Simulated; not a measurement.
# Fe12Y, a composed functional: a self-consistent calculation at fixed positions

Program: an electronic-structure code (development build), plane waves with its own PAW datasets. The cell is a known structure type with other elements put in, at an estimated volume. It was generated, and needn't be a real material.

## Input

Lengths are in Å, energies in eV and positions fractional. Keys for the starting density, mixing and convergence are left out.

```yaml
crystal:
  lattice:
    - [0.0, 0.0, 4.521992]
    - [4.080396, -4.080396, 2.260996]
    - [4.080396, 4.080396, -2.260996]
  atoms:
    - { symbol: Fe, position: [0.5, 0.777, 0.777] }
    - { symbol: Fe, position: [0.277, 0.223, 0.777] }
    - { symbol: Fe, position: [0.5, 0.223, 0.223] }
    - { symbol: Fe, position: [0.723, 0.777, 0.223] }
    - { symbol: "Y", position: [0.0, 0.0, 0.0] }
    - { symbol: Fe, position: [0.5, 0.0, 0.5] }
    - { symbol: Fe, position: [0.5, 0.5, 0.0] }
    - { symbol: Fe, position: [0.0, 0.0, 0.5] }
    - { symbol: Fe, position: [0.0, 0.5, 0.0] }
    - { symbol: Fe, position: [0.0, 0.361, 0.361] }
    - { symbol: Fe, position: [0.361, 0.639, 0.361] }
    - { symbol: Fe, position: [0.0, 0.639, 0.639] }
    - { symbol: Fe, position: [0.639, 0.361, 0.639] }
kpoints:
  mp_grid: { grid: [5, 3, 3], shift: [0.0, 0.5, 0.5] }
magnetization:
  spin_polarized: false
scf:
  occupations: { method: fermi_dirac }
  lower_state_search: "off"
hamiltonian:
  pseudopotentials: { kind: paw }
  xc: { exchange: r2scan, correlation: pbe }
basis:
  ecutwfc: 500
```

## Result

- Free energy: -57673.4170 eV per cell, -4436.4167 eV per atom (its zero depends on the PAW datasets)
- Energy extrapolated to zero smearing: -57672.9739 eV per cell
- Valence electrons: 203
- k-points at the start of the run: 16
- Spin: not polarised

Electrons near each atom are the smooth valence density's integral over a sphere (radii in Å: Fe 1.40, Y 1.40). The spheres may overlap, only waves up to 11 Å⁻¹ are summed, and the values aren't ionic charges.

| Atom | Electrons |
|---|---|
| Fe 1 | 16.27 |
| Fe 2 | 16.27 |
| Fe 3 | 16.27 |
| Fe 4 | 16.27 |
| Y 5 | 9.06 |
| Fe 6 | 16.53 |
| Fe 7 | 16.53 |
| Fe 8 | 16.53 |
| Fe 9 | 16.53 |
| Fe 10 | 16.11 |
| Fe 11 | 16.11 |
| Fe 12 | 16.11 |
| Fe 13 | 16.11 |

Long-wave Fourier components of the smooth valence density, as its integral over the cell times exp(-iG·r), in electrons:

| h k l | d, Å | Re | Im |
|---|---|---|---|
| 0 0 1 | 5.771 | -18.6 | 0.00 |
| 0 1 0 | 5.771 | -18.6 | 0.00 |
| 0 1 1 | 4.080 | -22.4 | 0.00 |
| 0 1 -1 | 4.080 | -22.4 | 0.00 |
| 1 0 0 | 3.955 | -14.2 | 0.00 |
| 1 0 -1 | 3.955 | -14.2 | 0.00 |
| 1 1 0 | 3.955 | -14.2 | 0.00 |
| 1 1 -1 | 3.955 | -14.2 | 0.00 |
| 0 0 2 | 2.885 | -0.29 | 0.00 |
| 0 2 0 | 2.885 | -0.29 | 0.00 |
| 1 0 1 | 2.840 | 3.96 | 0.00 |
| 1 0 -2 | 2.840 | 3.96 | 0.00 |
| 1 1 1 | 2.840 | 3.96 | 0.00 |
| 1 1 -2 | 2.840 | 3.96 | 0.00 |

This state isn't known to be the ground state.
